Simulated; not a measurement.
# HgC4F6, r2SCAN: a self-consistent calculation at fixed positions

Program: an electronic-structure code (development build), plane waves with its own PAW datasets. The cell matches entry 4322527 of the Crystallography Open Database, at 0.988 times its volume per atom.

## Input

Lengths are in Å, energies in eV and positions fractional. Keys for the starting density, mixing and convergence are left out.

```yaml
crystal:
  lattice:
    - [4.936734, 0.0, 0.0]
    - [-1.684895, 5.456496, 0.0]
    - [-2.107197, -2.327557, 5.541494]
  atoms:
    - { symbol: Hg, position: [0.0, 0.0, 0.0] }
    - { symbol: C, position: [0.211, 0.131, 0.8091] }
    - { symbol: C, position: [0.789, 0.869, 0.1909] }
    - { symbol: F, position: [0.3881, 0.0127, 0.7443] }
    - { symbol: F, position: [0.6119, 0.9873, 0.2557] }
    - { symbol: C, position: [0.192, 0.324, 0.7372] }
    - { symbol: C, position: [0.808, 0.676, 0.2628] }
    - { symbol: F, position: [0.3306, 0.4104, 0.617] }
    - { symbol: F, position: [0.6694, 0.5896, 0.383] }
    - { symbol: F, position: [0.028, 0.4587, 0.7829] }
    - { symbol: F, position: [0.972, 0.5413, 0.2171] }
kpoints:
  mp_grid: { grid: [4, 4, 3], shift: [0.5, 0.5, 0.0] }
magnetization:
  spin_polarized: false
scf:
  occupations: { method: fermi_dirac }
  lower_state_search: "off"
hamiltonian:
  pseudopotentials: { kind: paw }
  xc: r2scan
basis:
  ecutwfc: 500
```

## Result

- Free energy: -19684.9915 eV per cell, -1789.5447 eV per atom (its zero depends on the PAW datasets)
- Energy extrapolated to zero smearing: -19684.9915 eV per cell
- Valence electrons: 78
- k-points at the start of the run: 24
- Spin: not polarised

Electrons near each atom are the smooth valence density's integral over a sphere (radii in Å: Hg 1.40, C 1.06, F 0.96). The spheres may overlap, only waves up to 11 Å⁻¹ are summed, and the values aren't ionic charges.

| Atom | Electrons |
|---|---|
| Hg 1 | 18.94 |
| C 2 | 4.92 |
| C 3 | 4.92 |
| F 4 | 6.85 |
| F 5 | 6.85 |
| C 6 | 5.74 |
| C 7 | 5.74 |
| F 8 | 6.93 |
| F 9 | 6.93 |
| F 10 | 6.89 |
| F 11 | 6.89 |

Long-wave Fourier components of the smooth valence density, as its integral over the cell times exp(-iG·r), in electrons:

| h k l | d, Å | Re | Im |
|---|---|---|---|
| 0 0 1 | 5.542 | 11.6 | 0.00 |
| 0 1 0 | 5.031 | 7.94 | 0.00 |
| 0 1 -1 | 4.751 | 4.54 | 0.00 |
| 1 0 -1 | 4.433 | -4.74 | 0.00 |
| 1 0 0 | 4.240 | 15.7 | 0.00 |
| 1 -1 0 | 4.215 | 15.5 | 0.00 |
| 1 -1 -1 | 3.550 | 7.90 | 0.00 |
| 1 -1 1 | 3.188 | 4.06 | 0.00 |
| 0 1 1 | 3.164 | 33.5 | 0.00 |
| 1 1 -1 | 3.139 | 7.43 | 0.00 |
| 1 0 -2 | 2.997 | 14.6 | 0.00 |
| 0 1 -2 | 2.959 | 12.7 | 0.00 |
| 1 0 1 | 2.823 | 40.3 | 0.00 |
| 0 0 2 | 2.771 | -13.7 | 0.00 |

This state isn't known to be the ground state.
